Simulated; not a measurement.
# Rb2NaCrF6, a composed functional: a self-consistent calculation at fixed positions

Program: an electronic-structure code (development build), plane waves with its own PAW datasets. The cell matches entry 1532266 of the Crystallography Open Database, at 1.012 times its volume per atom.

## Input

Lengths are in Å, energies in eV and positions fractional. Keys for the starting density, mixing and convergence are left out.

```yaml
crystal:
  lattice:
    - [0.0, 4.225402, 4.225402]
    - [4.225402, 0.0, 4.225402]
    - [4.225402, 4.225402, 0.0]
  atoms:
    - { symbol: Rb, position: [0.25, 0.25, 0.25] }
    - { symbol: Rb, position: [0.75, 0.75, 0.75] }
    - { symbol: Na, position: [0.5, 0.5, 0.5] }
    - { symbol: Cr, position: [0.0, 0.0, 0.0] }
    - { symbol: F, position: [0.77, 0.23, 0.23] }
    - { symbol: F, position: [0.23, 0.77, 0.23] }
    - { symbol: F, position: [0.23, 0.77, 0.77] }
    - { symbol: F, position: [0.77, 0.23, 0.77] }
    - { symbol: F, position: [0.23, 0.23, 0.77] }
    - { symbol: F, position: [0.77, 0.77, 0.23] }
kpoints:
  mp_grid: { grid: [4, 4, 4], shift: [0.0, 0.0, 0.0] }
magnetization:
  spin_polarized: false
scf:
  occupations: { method: gaussian, width: 0.0138 }
  lower_state_search: "off"
hamiltonian:
  pseudopotentials: { kind: paw }
  xc: { exchange: r2scan, correlation: pbe }
basis:
  ecutwfc: 500
```

## Result

- Free energy: -16295.7472 eV per cell, -1629.5747 eV per atom (its zero depends on the PAW datasets)
- Energy extrapolated to zero smearing: -16295.7431 eV per cell
- Valence electrons: 83
- k-points at the start of the run: 8
- Spin: not polarised

Electrons near each atom are the smooth valence density's integral over a sphere (radii in Å: Rb 1.40, Na 1.40, Cr 1.40, F 0.96). The spheres may overlap, only waves up to 11 Å⁻¹ are summed, and the values aren't ionic charges.

| Atom | Electrons |
|---|---|
| Rb 1 | 7.48 |
| Rb 2 | 7.48 |
| Na 3 | 8.41 |
| Cr 4 | 14.01 |
| F 5 | 6.76 |
| F 6 | 6.76 |
| F 7 | 6.76 |
| F 8 | 6.76 |
| F 9 | 6.76 |
| F 10 | 6.76 |

Long-wave Fourier components of the smooth valence density, as its integral over the cell times exp(-iG·r), in electrons:

| h k l | d, Å | Re | Im |
|---|---|---|---|
| 0 0 1 | 4.879 | 8.65 | 0.00 |
| 0 1 0 | 4.879 | 8.65 | 0.00 |
| 1 0 0 | 4.879 | 8.65 | 0.00 |
| 1 1 1 | 4.879 | 8.65 | 0.00 |
| 0 1 1 | 4.225 | 19.7 | 0.00 |
| 1 0 1 | 4.225 | 19.7 | 0.00 |
| 1 1 0 | 4.225 | 19.7 | 0.00 |
| 0 1 -1 | 2.988 | 13.8 | 0.00 |
| 1 0 -1 | 2.988 | 13.8 | 0.00 |
| 1 1 2 | 2.988 | 13.8 | 0.00 |
| 1 2 1 | 2.988 | 13.8 | 0.00 |
| 1 -1 0 | 2.988 | 13.8 | 0.00 |
| 2 1 1 | 2.988 | 13.8 | 0.00 |
| 0 1 2 | 2.548 | 0.84 | 0.00 |

This state isn't known to be the ground state.
